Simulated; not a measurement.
# HgO6C8, r2SCAN: a self-consistent calculation at fixed positions

Program: an electronic-structure code (development build), plane waves with its own PAW datasets. The cell is a known structure type with other elements put in, at an estimated volume. It was generated, and needn't be a real material.

## Input

Lengths are in Å, energies in eV and positions fractional. Keys for the starting density, mixing and convergence are left out.

```yaml
crystal:
  lattice:
    - [5.05291, 0.0, 0.0]
    - [-2.526455, 4.37595, 0.0]
    - [0.0, -2.917297, 4.749353]
  atoms:
    - { symbol: Hg, position: [0.0, 0.0, 0.0] }
    - { symbol: O, position: [0.3975, 0.154, 0.2505] }
    - { symbol: O, position: [0.0965, 0.494, 0.2505] }
    - { symbol: O, position: [0.7565, 0.853, 0.2505] }
    - { symbol: O, position: [0.6025, 0.846, 0.7495] }
    - { symbol: O, position: [0.9035, 0.506, 0.7495] }
    - { symbol: O, position: [0.2435, 0.147, 0.7495] }
    - { symbol: C, position: [0.3506, 0.7012, 0.0518] }
    - { symbol: C, position: [0.6494, 0.2988, 0.9482] }
    - { symbol: C, position: [0.4929, 0.5958, 0.3597] }
    - { symbol: C, position: [0.7639, 0.2568, 0.3597] }
    - { symbol: C, position: [0.1029, 0.8668, 0.3597] }
    - { symbol: C, position: [0.5071, 0.4042, 0.6403] }
    - { symbol: C, position: [0.2361, 0.7432, 0.6403] }
    - { symbol: C, position: [0.8971, 0.1332, 0.6403] }
kpoints:
  mp_grid: { grid: [4, 5, 4], shift: [0.0, 0.0, 0.5] }
magnetization:
  spin_polarized: false
scf:
  occupations: { method: fermi_dirac }
  lower_state_search: "off"
hamiltonian:
  pseudopotentials: { kind: paw }
  xc: r2scan
basis:
  ecutwfc: 500
```

## Result

- Free energy: -19175.6280 eV per cell, -1278.3752 eV per atom (its zero depends on the PAW datasets)
- Energy extrapolated to zero smearing: -19175.5322 eV per cell
- Valence electrons: 88
- k-points at the start of the run: 40
- Spin: not polarised

Electrons near each atom are the smooth valence density's integral over a sphere (radii in Å: Hg 1.40, O 0.95, C 1.06). The spheres may overlap, only waves up to 11 Å⁻¹ are summed, and the values aren't ionic charges.

| Atom | Electrons |
|---|---|
| Hg 1 | 19.73 |
| O 2 | 5.75 |
| O 3 | 5.75 |
| O 4 | 5.75 |
| O 5 | 5.75 |
| O 6 | 5.75 |
| O 7 | 5.75 |
| C 8 | 3.37 |
| C 9 | 3.37 |
| C 10 | 3.59 |
| C 11 | 3.59 |
| C 12 | 3.59 |
| C 13 | 3.59 |
| C 14 | 3.59 |
| C 15 | 3.59 |

Long-wave Fourier components of the smooth valence density, as its integral over the cell times exp(-iG·r), in electrons:

| h k l | d, Å | Re | Im |
|---|---|---|---|
| 0 0 1 | 4.749 | 10.3 | 0.00 |
| 0 1 -1 | 4.183 | 11.9 | 0.00 |
| 1 0 0 | 4.183 | 11.9 | 0.00 |
| 1 -1 0 | 4.183 | 11.9 | 0.00 |
| 0 1 0 | 3.729 | 13.3 | 0.00 |
| 1 0 -1 | 3.729 | 13.3 | 0.00 |
| 1 -1 1 | 3.729 | 13.3 | 0.00 |
| 0 1 -2 | 2.763 | 8.38 | 0.00 |
| 1 0 1 | 2.763 | 8.38 | 0.00 |
| 1 -1 -1 | 2.763 | 8.38 | 0.00 |
| 1 1 -1 | 2.526 | -2.07 | 0.00 |
| 1 -2 1 | 2.526 | -2.07 | 0.00 |
| 2 -1 0 | 2.526 | -2.07 | 0.00 |
| 0 1 1 | 2.388 | 10.6 | 0.00 |

This state isn't known to be the ground state.
